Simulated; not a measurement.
# Cu2O4H4, a composed functional: a self-consistent calculation at fixed positions

Program: an electronic-structure code (development build), plane waves with its own PAW datasets. The cell is strained, with displaced atoms. It was generated, and needn't be a real material.

## Input

Lengths are in Å, energies in eV and positions fractional. Keys for the starting density, mixing and convergence are left out.

```yaml
crystal:
  lattice:
    - [3.000338, -0.009092, -0.043024]
    - [1.51651, -5.172016, -0.102846]
    - [0.076737, -0.080718, -5.535385]
  atoms:
    - { symbol: Cu, position: [0.177778, 0.637287, 0.756838] }
    - { symbol: Cu, position: [0.838, 0.359829, 0.251557] }
    - { symbol: O, position: [0.55479, 0.895766, 0.74037] }
    - { symbol: O, position: [0.482507, 0.117753, 0.251755] }
    - { symbol: O, position: [0.812494, 0.406066, 0.800669] }
    - { symbol: O, position: [0.21345, 0.612039, 0.310628] }
    - { symbol: H, position: [0.481444, 0.000649, 0.594157] }
    - { symbol: H, position: [0.466607, 0.020615, 0.096959] }
    - { symbol: H, position: [0.882326, 0.184455, 0.813608] }
    - { symbol: H, position: [0.074037, 0.827095, 0.2978] }
kpoints:
  mp_grid: { grid: [4, 3, 2], shift: [0, 0, 0] }
magnetization:
  spin_polarized: false
scf:
  occupations: { method: cold, width: 0.0333 }
hamiltonian:
  pseudopotentials: { kind: paw }
  xc:
    exchange: pbe
    correlation: pbe
    exx: { coeff: 0.309, omega: 0.115 }
basis:
  ecutwfc: 420
```

## Result

The hybrid ran on the mesh above. Its free energy and density were then corrected to a 6×4×3 mesh, by adding the change that a PBE run showed between the two meshes.

- Free energy: -15575.5629 eV per cell, -1557.5563 eV per atom (its zero depends on the PAW datasets)
- Valence electrons: 66
- k-points at the start of the run: 14
- Spin: not polarised

Electrons near each atom are the smooth valence density's integral over a sphere (radii in Å: Cu 1.40, O 0.95, H 0.66). The spheres may overlap, only waves up to 11 Å⁻¹ are summed, and the values aren't ionic charges.

| Atom | Electrons |
|---|---|
| Cu 1 | 18.90 |
| Cu 2 | 18.83 |
| O 3 | 5.87 |
| O 4 | 5.82 |
| O 5 | 5.73 |
| O 6 | 5.72 |
| H 7 | 1.06 |
| H 8 | 0.90 |
| H 9 | 0.68 |
| H 10 | 0.75 |

Long-wave Fourier components of the smooth valence density, as its integral over the cell times exp(-iG·r), in electrons:

| h k l | d, Å | Re | Im |
|---|---|---|---|
| 0 0 1 | 5.532 | -0.11 | 0.04 |
| 0 1 0 | 5.166 | -20.2 | -0.15 |
| 0 1 1 | 3.834 | -24.5 | -2.50 |
| 0 1 -1 | 3.720 | 23.3 | -1.74 |
| 1 1 0 | 2.885 | 5.19 | 0.41 |
| 1 0 0 | 2.876 | 7.69 | 0.05 |
| 0 0 2 | 2.766 | -43.1 | 6.16 |
| 1 1 1 | 2.596 | -14.0 | -2.42 |
| 0 2 0 | 2.583 | -0.75 | -0.50 |
| 1 0 1 | 2.571 | 14.8 | 1.53 |
| 1 0 -1 | 2.533 | -13.5 | 2.42 |
| 1 1 -1 | 2.522 | 14.1 | -1.41 |
| 0 1 2 | 2.470 | 14.8 | -5.25 |
| 0 1 -2 | 2.408 | 16.1 | 5.79 |

This state isn't known to be the ground state.
